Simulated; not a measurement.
# Li4V4O12, PBE +U: a self-consistent calculation at fixed positions

Program: an electronic-structure code (development build), plane waves with its own PAW datasets. The cell is a known structure type with other elements put in, at an estimated volume. It was generated, and needn't be a real material.

## Input

Lengths are in Å, energies in eV and positions fractional. Keys for the starting density, mixing and convergence are left out.

```yaml
crystal:
  lattice:
    - [2.49538731, 4.32214038, 0.0]
    - [7.48616391, -4.32214038, 0.0]
    - [-2.4953883, 1.44071379, 4.47987058]
  atoms:
    - { symbol: Li, position: [0.0, 0.2806, 0.8418] }
    - { symbol: Li, position: [0.5, 0.7806, 0.8418] }
    - { symbol: Li, position: [0.0, 0.7806, 0.3418] }
    - { symbol: Li, position: [0.5, 0.2806, 0.3418] }
    - { symbol: V, position: [0.0, 0.999, 0.997] }
    - { symbol: V, position: [0.5, 0.499, 0.997] }
    - { symbol: V, position: [0.0, 0.499, 0.497] }
    - { symbol: V, position: [0.5, 0.999, 0.497] }
    - { symbol: O, position: [0.19526, 0.91475, 0.1875] }
    - { symbol: O, position: [0.69526, 0.41475, 0.1875] }
    - { symbol: O, position: [0.180745, 0.538745, 0.1875] }
    - { symbol: O, position: [0.680745, 0.038745, 0.1875] }
    - { symbol: O, position: [0.123995, 0.234005, 0.1875] }
    - { symbol: O, position: [0.623995, 0.734005, 0.1875] }
    - { symbol: O, position: [0.30474, 0.91475, 0.6875] }
    - { symbol: O, position: [0.80474, 0.41475, 0.6875] }
    - { symbol: O, position: [0.319255, 0.538745, 0.6875] }
    - { symbol: O, position: [0.819255, 0.038745, 0.6875] }
    - { symbol: O, position: [0.376005, 0.234005, 0.6875] }
    - { symbol: O, position: [0.876005, 0.734005, 0.6875] }
kpoints:
  mp_grid: { grid: [4, 3, 4], shift: [0.0, 0.0, 0.0] }
magnetization:
  spin_polarized: false
scf:
  occupations: { method: fermi_dirac, width: 0.0158 }
hamiltonian:
  pseudopotentials: { kind: paw }
  xc: pbe
  hubbard:
    projectors: all-electron-ortho-atomic
    sites: [{ species: V, l: d, u_eff: 6.46 }]
basis:
  ecutwfc: 420
```

## Result

- Free energy: -19265.3397 eV per cell, -963.2670 eV per atom (its zero depends on the PAW datasets)
- Energy extrapolated to zero smearing: -19265.3397 eV per cell
- Valence electrons: 136
- k-points at the start of the run: 21
- Spin: not polarised

Electrons near each atom are the smooth valence density's integral over a sphere (radii in Å: Li 1.40, V 1.40, O 0.95). The spheres may overlap, only waves up to 11 Å⁻¹ are summed, and the values aren't ionic charges.

| Atom | Electrons |
|---|---|
| Li 1 | 3.51 |
| Li 2 | 3.51 |
| Li 3 | 3.51 |
| Li 4 | 3.51 |
| V 5 | 13.32 |
| V 6 | 13.32 |
| V 7 | 13.32 |
| V 8 | 13.32 |
| O 9 | 5.70 |
| O 10 | 5.70 |
| O 11 | 5.70 |
| O 12 | 5.70 |
| O 13 | 5.70 |
| O 14 | 5.70 |
| O 15 | 5.70 |
| O 16 | 5.70 |
| O 17 | 5.70 |
| O 18 | 5.70 |
| O 19 | 5.70 |
| O 20 | 5.70 |

Eigenvalues of the Hubbard occupation matrices (for one spin):

- V 5 3d: 0.24 0.24 0.24 0.39 0.39
- V 6 3d: 0.24 0.24 0.24 0.39 0.39
- V 7 3d: 0.24 0.24 0.24 0.39 0.39
- V 8 3d: 0.24 0.24 0.24 0.39 0.39

Long-wave Fourier components of the smooth valence density, as the integral over the cell of the density times exp(-iG·r), in electrons:

| h k l | d, Å | Re | Im |
|---|---|---|---|
| 1 -1 1 | 3.635 | 36.1 | 7.59 |
| 1 1 -1 | 3.635 | 36.1 | -7.59 |
| 0 2 0 | 3.635 | 36.1 | 7.59 |
| 0 2 -2 | 2.653 | 27.4 | 6.39 |
| 1 1 1 | 2.653 | 27.4 | -6.39 |
| 1 -1 -1 | 2.653 | 27.4 | 6.39 |
| 2 0 0 | 2.495 | 12.7 | 0.00 |
| 1 3 -1 | 2.495 | 12.7 | 0.00 |
| 1 -3 1 | 2.495 | 12.7 | 0.00 |
| 0 0 2 | 2.240 | -6.83 | -23.0 |
| 2 0 1 | 2.180 | -29.9 | -12.5 |
| 2 0 -1 | 2.180 | 29.9 | -12.5 |
| 1 -3 2 | 2.180 | 29.9 | 12.5 |
| 1 3 -2 | 2.180 | -29.9 | 12.5 |

This state isn't known to be the ground state.
